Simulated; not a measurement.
# CaMgAs2O6, LDA with spin-orbit coupling: a self-consistent calculation at fixed positions

Program: an electronic-structure code (development build), plane waves with its own PAW datasets. The cell is a known structure type with other elements put in, at an estimated volume. It was generated, and needn't be a real material.

## Input

Lengths are in Å, energies in eV and positions fractional. Keys for the starting density, mixing and convergence are left out.

```yaml
crystal:
  lattice:
    - [5.207597, 0.0, 0.0]
    - [-2.603799, 4.509914, 0.0]
    - [0.0, -3.006605, 5.789948]
  atoms:
    - { symbol: Ca, position: [0.0, 0.0, 0.0] }
    - { symbol: Mg, position: [0.5, 0.0, 0.5] }
    - { symbol: As, position: [0.243, 0.486, 0.729] }
    - { symbol: As, position: [0.757, 0.514, 0.271] }
    - { symbol: O, position: [0.4917, 0.4532, 0.7323] }
    - { symbol: O, position: [0.2791, 0.7708, 0.7323] }
    - { symbol: O, position: [0.9615, 0.2406, 0.7323] }
    - { symbol: O, position: [0.5083, 0.5468, 0.2677] }
    - { symbol: O, position: [0.7209, 0.2292, 0.2677] }
    - { symbol: O, position: [0.0385, 0.7594, 0.2677] }
kpoints:
  mp_grid: { grid: [4, 5, 3], shift: [0.0, 0.5, 0.5] }
magnetization:
  noncollinear: true
  spin_orbit: true
scf:
  occupations: { method: fermi_dirac, width: 0.0332 }
hamiltonian:
  pseudopotentials: { kind: paw_fr }
  xc: lda
basis:
  ecutwfc: 420
```

## Result

- Free energy: -16535.5997 eV per cell, -1653.5600 eV per atom (its zero depends on the PAW datasets)
- Energy extrapolated to zero smearing: -16535.5971 eV per cell
- Valence electrons: 86
- k-points at the start of the run: 31
- Spin: spinor wavefunctions, with every site's spin moment under 0.01 μB

Electrons near each atom are the smooth valence density's integral over a sphere (radii in Å: Ca 1.40, Mg 1.40, As 1.40, O 0.95). The spheres may overlap, only waves up to 11 Å⁻¹ are summed, and the values aren't ionic charges.

| Atom | Electrons |
|---|---|
| Ca 1 | 8.36 |
| Mg 2 | 8.95 |
| As 3 | 20.67 |
| As 4 | 20.67 |
| O 5 | 6.32 |
| O 6 | 6.32 |
| O 7 | 6.32 |
| O 8 | 6.32 |
| O 9 | 6.32 |
| O 10 | 6.32 |

Long-wave Fourier components of the smooth valence density, as its integral over the cell times exp(-iG·r), in electrons:

| h k l | d, Å | Re | Im |
|---|---|---|---|
| 0 0 1 | 5.790 | -7.76 | 0.00 |
| 0 1 -1 | 4.365 | -2.14 | 0.00 |
| 1 0 0 | 4.365 | -2.13 | 0.00 |
| 1 -1 0 | 4.365 | -2.14 | 0.00 |
| 0 1 0 | 4.002 | -16.1 | 0.00 |
| 1 0 -1 | 4.002 | -16.1 | 0.00 |
| 1 -1 1 | 4.002 | -16.1 | 0.00 |
| 0 1 -2 | 3.128 | 40.3 | 0.00 |
| 1 0 1 | 3.128 | 40.3 | 0.00 |
| 1 -1 -1 | 3.128 | 40.3 | 0.00 |
| 0 0 2 | 2.895 | -32.1 | 0.00 |
| 0 1 1 | 2.752 | 5.70 | 0.00 |
| 1 0 -2 | 2.752 | 5.71 | 0.00 |
| 1 -1 2 | 2.752 | 5.70 | 0.00 |

This state isn't known to be the ground state.
